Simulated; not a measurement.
# VO6CoSr2, PBE: a self-consistent calculation at fixed positions

Program: an electronic-structure code (development build), plane waves with its own PAW datasets. The cell is a known structure type with other elements put in, at an estimated volume. It was generated, and needn't be a real material.

## Input

Lengths are in Å, energies in eV and positions fractional. Keys for the starting density, mixing and convergence are left out.

```yaml
crystal:
  lattice:
    - [0.0, 3.936048, 3.936048]
    - [3.936048, 0.0, 3.936048]
    - [3.936048, 3.936048, 0.0]
  atoms:
    - { symbol: V, position: [0.0, 0.0, 0.0] }
    - { symbol: O, position: [0.75, 0.25, 0.25] }
    - { symbol: O, position: [0.25, 0.75, 0.25] }
    - { symbol: O, position: [0.25, 0.75, 0.75] }
    - { symbol: O, position: [0.75, 0.25, 0.75] }
    - { symbol: O, position: [0.25, 0.25, 0.75] }
    - { symbol: O, position: [0.75, 0.75, 0.25] }
    - { symbol: Co, position: [0.5, 0.5, 0.5] }
    - { symbol: Sr, position: [0.25, 0.25, 0.25] }
    - { symbol: Sr, position: [0.75, 0.75, 0.75] }
kpoints:
  mp_grid: { grid: [4, 4, 4], shift: [0.0, 0.0, 0.0] }
magnetization:
  spin_polarized: false
scf:
  occupations: { method: fermi_dirac, width: 0.0108 }
  lower_state_search: "off"
hamiltonian:
  pseudopotentials: { kind: paw }
  xc: pbe
basis:
  ecutwfc: 420
```

## Result

- Free energy: -18539.1703 eV per cell, -1853.9170 eV per atom (its zero depends on the PAW datasets)
- Energy extrapolated to zero smearing: -18539.1701 eV per cell
- Valence electrons: 86
- k-points at the start of the run: 8
- Spin: not polarised

Electrons near each atom are the smooth valence density's integral over a sphere (radii in Å: V 1.40, O 0.95, Co 1.39, Sr 1.40). The spheres may overlap, only waves up to 11 Å⁻¹ are summed, and the values aren't ionic charges.

| Atom | Electrons |
|---|---|
| V 1 | 12.95 |
| O 2 | 5.64 |
| O 3 | 5.64 |
| O 4 | 5.64 |
| O 5 | 5.64 |
| O 6 | 5.64 |
| O 7 | 5.64 |
| Co 8 | 17.27 |
| Sr 9 | 8.02 |
| Sr 10 | 8.02 |

Long-wave Fourier components of the smooth valence density, as its integral over the cell times exp(-iG·r), in electrons:

| h k l | d, Å | Re | Im |
|---|---|---|---|
| 0 1 0 | 4.545 | -4.28 | 0.00 |
| 1 0 0 | 4.545 | -4.28 | 0.00 |
| 0 0 1 | 4.545 | -4.28 | 0.00 |
| 1 1 1 | 4.545 | -4.28 | 0.00 |
| 0 1 1 | 3.936 | 21.5 | 0.00 |
| 1 0 1 | 3.936 | 21.5 | 0.00 |
| 1 1 0 | 3.936 | 21.5 | 0.00 |
| 0 1 -1 | 2.783 | 19.5 | 0.00 |
| 1 0 -1 | 2.783 | 19.5 | 0.00 |
| 1 -1 0 | 2.783 | 19.5 | 0.00 |
| 1 2 1 | 2.783 | 19.5 | 0.00 |
| 2 1 1 | 2.783 | 19.5 | 0.00 |
| 1 1 2 | 2.783 | 19.5 | 0.00 |
| 0 1 2 | 2.373 | -4.16 | 0.00 |

This state isn't known to be the ground state.
